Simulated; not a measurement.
# Th2Mg4, r2SCAN: a self-consistent calculation at fixed positions

Program: an electronic-structure code (development build), plane waves with its own PAW datasets. The cell is strained, with displaced atoms. It was generated, and needn't be a real material.

## Input

Lengths are in Å, energies in eV and positions fractional. Keys for the starting density, mixing and convergence are left out.

```yaml
crystal:
  lattice:
    - [0.035162, 4.349114, 4.449342]
    - [4.581698, 0.107269, 4.377235]
    - [4.542624, 4.237933, 0.146343]
  atoms:
    - { symbol: Th, position: [0.007648, 0.984431, 0.98875] }
    - { symbol: Th, position: [0.272887, 0.254293, 0.258946] }
    - { symbol: Mg, position: [0.581159, 0.677198, 0.626311] }
    - { symbol: Mg, position: [0.110405, 0.623318, 0.604785] }
    - { symbol: Mg, position: [0.609771, 0.631836, 0.124607] }
    - { symbol: Mg, position: [0.625494, 0.110736, 0.663251] }
kpoints:
  mp_grid: { grid: [4, 4, 4], shift: [0.5, 0.5, 0.5] }
magnetization:
  spin_polarized: false
scf:
  occupations: { method: fermi_dirac }
  lower_state_search: "off"
hamiltonian:
  pseudopotentials: { kind: paw }
  xc: r2scan
basis:
  ecutwfc: 500
```

## Result

- Free energy: -34194.3043 eV per cell, -5699.0507 eV per atom (its zero depends on the PAW datasets)
- Energy extrapolated to zero smearing: -34194.2095 eV per cell
- Valence electrons: 64
- k-points at the start of the run: 32
- Spin: not polarised

Electrons near each atom are the smooth valence density's integral over a sphere (radii in Å: Th 1.40, Mg 1.40). The spheres may overlap, only waves up to 11 Å⁻¹ are summed, and the values aren't ionic charges.

| Atom | Electrons |
|---|---|
| Th 1 | 8.43 |
| Th 2 | 8.44 |
| Mg 3 | 8.95 |
| Mg 4 | 8.91 |
| Mg 5 | 8.93 |
| Mg 6 | 8.93 |

Long-wave Fourier components of the smooth valence density, as its integral over the cell times exp(-iG·r), in electrons:

| h k l | d, Å | Re | Im |
|---|---|---|---|
| 1 1 1 | 5.159 | -1.23 | -4.56 |
| 1 0 0 | 5.107 | -7.01 | 2.21 |
| 0 1 0 | 4.984 | -1.74 | 7.68 |
| 0 0 1 | 4.927 | -4.04 | 5.63 |
| 0 1 1 | 4.544 | -0.09 | 2.23 |
| 1 1 0 | 4.335 | -1.46 | 1.42 |
| 1 0 1 | 4.236 | -2.26 | 1.75 |
| 1 2 1 | 3.163 | 8.22 | 4.93 |
| 1 0 -1 | 3.111 | 7.33 | 2.48 |
| 2 1 1 | 3.110 | 7.91 | -5.04 |
| 1 -1 0 | 3.101 | 6.40 | 4.13 |
| 1 1 2 | 3.096 | 6.54 | -0.54 |
| 0 1 -1 | 2.955 | 6.98 | -4.79 |
| 1 2 2 | 2.735 | 6.37 | -16.3 |

This state isn't known to be the ground state.
